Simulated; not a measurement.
# ErV2O8K3, r2SCAN: a self-consistent calculation at fixed positions

Program: an electronic-structure code (development build), plane waves with its own PAW datasets. The cell matches entry 4331327 of the Crystallography Open Database, at 1.000 times its volume per atom.

## Input

Lengths are in Å, energies in eV and positions fractional. Keys for the starting density, mixing and convergence are left out.

```yaml
crystal:
  lattice:
    - [5.8798, 0.0, 0.0]
    - [-2.9399, 5.09206, 0.0]
    - [0.0, 0.0, 7.6035]
  atoms:
    - { symbol: Er, position: [0.0, 0.0, 0.5] }
    - { symbol: V, position: [0.6667, 0.3333, 0.7479] }
    - { symbol: V, position: [0.3333, 0.6667, 0.2521] }
    - { symbol: O, position: [0.6667, 0.3333, 0.9581] }
    - { symbol: O, position: [0.3333, 0.6667, 0.0419] }
    - { symbol: O, position: [0.3506, 0.1753, 0.6723] }
    - { symbol: O, position: [0.8247, 0.1753, 0.6723] }
    - { symbol: O, position: [0.8247, 0.6494, 0.6723] }
    - { symbol: O, position: [0.1753, 0.3506, 0.3277] }
    - { symbol: O, position: [0.1753, 0.8247, 0.3277] }
    - { symbol: O, position: [0.6494, 0.8247, 0.3277] }
    - { symbol: K, position: [0.6667, 0.3333, 0.2941] }
    - { symbol: K, position: [0.3333, 0.6667, 0.7059] }
    - { symbol: K, position: [0.0, 0.0, 0.0] }
kpoints:
  mp_grid: { grid: [4, 4, 3], shift: [0.0, 0.0, 0.0] }
magnetization:
  spin_polarized: false
scf:
  occupations: { method: cold, width: 0.1293 }
  lower_state_search: standard
hamiltonian:
  pseudopotentials: { kind: paw }
  xc: r2scan
total_charge: -1
basis:
  ecutwfc: 500
```

## Result

- Free energy: -27115.8121 eV per cell, -1936.8437 eV per atom (its zero depends on the PAW datasets)
- Energy extrapolated to zero smearing: -27115.7892 eV per cell
- Valence electrons: 124
- k-points at the start of the run: 17
- Spin: not polarised

Electrons near each atom are the smooth valence density's integral over a sphere (radii in Å: Er 1.40, V 1.40, O 0.95, K 1.40). The spheres may overlap, only waves up to 11 Å⁻¹ are summed, and the values aren't ionic charges.

| Atom | Electrons |
|---|---|
| Er 1 | 20.36 |
| V 2 | 15.43 |
| V 3 | 15.43 |
| O 4 | 5.83 |
| O 5 | 5.83 |
| O 6 | 5.80 |
| O 7 | 5.80 |
| O 8 | 5.80 |
| O 9 | 5.80 |
| O 10 | 5.80 |
| O 11 | 5.80 |
| K 12 | 7.87 |
| K 13 | 7.87 |
| K 14 | 7.80 |

Long-wave Fourier components of the smooth valence density, as its integral over the cell times exp(-iG·r), in electrons:

| h k l | d, Å | Re | Im |
|---|---|---|---|
| 0 0 1 | 7.604 | -22.2 | 0.00 |
| 0 1 0 | 5.092 | 5.76 | 0.00 |
| 1 0 0 | 5.092 | 5.76 | 0.00 |
| 1 -1 0 | 5.092 | 5.74 | 0.00 |
| 0 1 1 | 4.231 | 2.27 | 0.00 |
| 0 1 -1 | 4.231 | -33.9 | 0.00 |
| 1 0 1 | 4.231 | -33.9 | 0.00 |
| 1 0 -1 | 4.231 | 2.27 | 0.00 |
| 1 -1 1 | 4.231 | 2.27 | 0.00 |
| 1 -1 -1 | 4.231 | -33.9 | 0.00 |
| 0 0 2 | 3.802 | -14.9 | 0.00 |
| 0 1 2 | 3.046 | 27.7 | 0.00 |
| 0 1 -2 | 3.046 | 26.0 | 0.00 |
| 1 0 2 | 3.046 | 26.0 | 0.00 |

This state isn't known to be the ground state.
